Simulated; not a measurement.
# Tl2Ta4S6, r2SCAN: a self-consistent calculation at fixed positions

Program: an electronic-structure code (development build), plane waves with its own PAW datasets. The cell is a known structure type with other elements put in, at an estimated volume. It was generated, and needn't be a real material.

## Input

Lengths are in Å, energies in eV and positions fractional. Keys for the starting density, mixing and convergence are left out.

```yaml
crystal:
  lattice:
    - [4.74547, 5.618495, 0.0]
    - [4.74547, -5.618495, 0.0]
    - [0.0, 0.0, -5.655066]
  atoms:
    - { symbol: Tl, position: [0.6609, 0.3391, 0.75] }
    - { symbol: Tl, position: [0.3391, 0.6609, 0.25] }
    - { symbol: Ta, position: [0.8518, 0.8518, 0.0] }
    - { symbol: Ta, position: [0.1482, 0.1482, 0.5] }
    - { symbol: Ta, position: [0.1482, 0.1482, 0.0] }
    - { symbol: Ta, position: [0.8518, 0.8518, 0.5] }
    - { symbol: S, position: [0.1212, 0.8788, 0.75] }
    - { symbol: S, position: [0.8788, 0.1212, 0.25] }
    - { symbol: S, position: [0.6018, 0.8364, 0.75] }
    - { symbol: S, position: [0.3982, 0.1636, 0.25] }
    - { symbol: S, position: [0.8364, 0.6018, 0.25] }
    - { symbol: S, position: [0.1636, 0.3982, 0.75] }
kpoints:
  mp_grid: { grid: [3, 3, 3], shift: [0.5, 0.5, 0.0] }
magnetization:
  spin_polarized: false
scf:
  occupations: { method: gaussian, width: 0.1357 }
  lower_state_search: "off"
hamiltonian:
  pseudopotentials: { kind: paw }
  xc: r2scan
basis:
  ecutwfc: 500
```

## Result

- Free energy: -68136.2937 eV per cell, -5678.0245 eV per atom (its zero depends on the PAW datasets)
- Energy extrapolated to zero smearing: -68136.2793 eV per cell
- Valence electrons: 114
- k-points at the start of the run: 8
- Spin: not polarised

Electrons near each atom are the smooth valence density's integral over a sphere (radii in Å: Tl 1.40, Ta 1.40, S 1.32). The spheres may overlap, only waves up to 11 Å⁻¹ are summed, and the values aren't ionic charges.

| Atom | Electrons |
|---|---|
| Tl 1 | 11.10 |
| Tl 2 | 11.10 |
| Ta 3 | 11.64 |
| Ta 4 | 11.64 |
| Ta 5 | 11.64 |
| Ta 6 | 11.64 |
| S 7 | 5.72 |
| S 8 | 5.72 |
| S 9 | 5.55 |
| S 10 | 5.55 |
| S 11 | 5.55 |
| S 12 | 5.55 |

Long-wave Fourier components of the smooth valence density, as its integral over the cell times exp(-iG·r), in electrons:

| h k l | d, Å | Re | Im |
|---|---|---|---|
| 0 1 0 | 7.251 | 19.7 | 0.00 |
| 1 0 0 | 7.251 | 19.7 | 0.00 |
| 1 -1 0 | 5.619 | 34.9 | 0.00 |
| 1 1 0 | 4.745 | 1.02 | 0.00 |
| 0 1 1 | 4.459 | 7.99 | 0.00 |
| 0 1 -1 | 4.459 | -7.99 | 0.00 |
| 1 0 1 | 4.459 | -7.99 | 0.00 |
| 1 0 -1 | 4.459 | 7.99 | 0.00 |
| 1 -1 1 | 3.986 | 8.05 | 0.00 |
| 1 -1 -1 | 3.986 | -8.05 | 0.00 |
| 0 2 0 | 3.625 | -17.1 | 0.00 |
| 2 0 0 | 3.625 | -17.1 | 0.00 |
| 1 -2 0 | 3.484 | 31.7 | 0.00 |
| 2 -1 0 | 3.484 | 31.7 | 0.00 |

This state isn't known to be the ground state.
